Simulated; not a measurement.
# ReO6NBa2, r2SCAN +U: a self-consistent calculation at fixed positions

Program: an electronic-structure code (development build), plane waves with its own PAW datasets. The cell is a known structure type with other elements put in, at an estimated volume. It was generated, and needn't be a real material.

## Input

Lengths are in Å, energies in eV and positions fractional. Keys for the starting density, mixing and convergence are left out.

```yaml
crystal:
  lattice:
    - [0.0, 5.7048, 0.0]
    - [5.7048, 0.0, 0.0]
    - [2.8524, 2.8524, -4.056891]
  atoms:
    - { symbol: Re, position: [0.0, 0.0, 0.0] }
    - { symbol: O, position: [0.2466, 0.2466, 0.0] }
    - { symbol: O, position: [0.2466, 0.7534, 0.0] }
    - { symbol: O, position: [0.7534, 0.7534, 0.0] }
    - { symbol: O, position: [0.7534, 0.2466, 0.0] }
    - { symbol: "N", position: [0.5, 0.5, 0.0] }
    - { symbol: O, position: [0.2471, 0.2471, 0.5058] }
    - { symbol: O, position: [0.7529, 0.7529, 0.4942] }
    - { symbol: Ba, position: [0.75, 0.25, 0.5] }
    - { symbol: Ba, position: [0.25, 0.75, 0.5] }
kpoints:
  mp_grid: { grid: [4, 4, 5], shift: [0.0, 0.0, 0.0] }
magnetization:
  spin_polarized: false
scf:
  occupations: { method: fermi_dirac }
  lower_state_search: "off"
hamiltonian:
  pseudopotentials: { kind: paw }
  xc: r2scan
  hubbard:
    projectors: all-electron-ortho-atomic
    sites: [{ species: Re, l: d, u: 2.52, j: 0.79 }]
basis:
  ecutwfc: 500
```

## Result

- Free energy: -26601.1614 eV per cell, -2660.1161 eV per atom (its zero depends on the PAW datasets)
- Energy extrapolated to zero smearing: -26601.0709 eV per cell
- Valence electrons: 76
- k-points at the start of the run: 27
- Spin: not polarised

Electrons near each atom are the smooth valence density's integral over a sphere (radii in Å: Re 1.40, O 0.95, N 1.02, Ba 1.40). The spheres may overlap, only waves up to 11 Å⁻¹ are summed, and the values aren't ionic charges.

| Atom | Electrons |
|---|---|
| Re 1 | 14.07 |
| O 2 | 5.63 |
| O 3 | 5.63 |
| O 4 | 5.63 |
| O 5 | 5.63 |
| N 6 | 4.10 |
| O 7 | 5.62 |
| O 8 | 5.62 |
| Ba 9 | 7.39 |
| Ba 10 | 7.39 |

Eigenvalues of the Hubbard occupation matrices (for one spin):

- Re 1 5d: 0.47 0.47 0.48 0.49 0.49

Long-wave Fourier components of the smooth valence density, as its integral over the cell times exp(-iG·r), in electrons:

| h k l | d, Å | Re | Im |
|---|---|---|---|
| 0 1 0 | 4.667 | 7.72 | 0.00 |
| 0 1 1 | 4.667 | 7.72 | 0.00 |
| 1 0 0 | 4.667 | 7.72 | 0.00 |
| 1 0 1 | 4.667 | 7.72 | 0.00 |
| 0 0 1 | 4.057 | 13.7 | 0.00 |
| 1 1 1 | 4.034 | 13.7 | 0.00 |
| 1 -1 0 | 4.034 | 13.7 | 0.00 |
| 1 1 0 | 2.861 | 8.08 | 0.00 |
| 1 1 2 | 2.861 | 8.08 | 0.00 |
| 1 -1 1 | 2.861 | 8.08 | 0.00 |
| 1 -1 -1 | 2.861 | 8.08 | 0.00 |
| 0 2 1 | 2.852 | 8.05 | 0.00 |
| 2 0 1 | 2.852 | 8.05 | 0.00 |
| 0 1 2 | 2.444 | 3.65 | 0.00 |

This state isn't known to be the ground state.
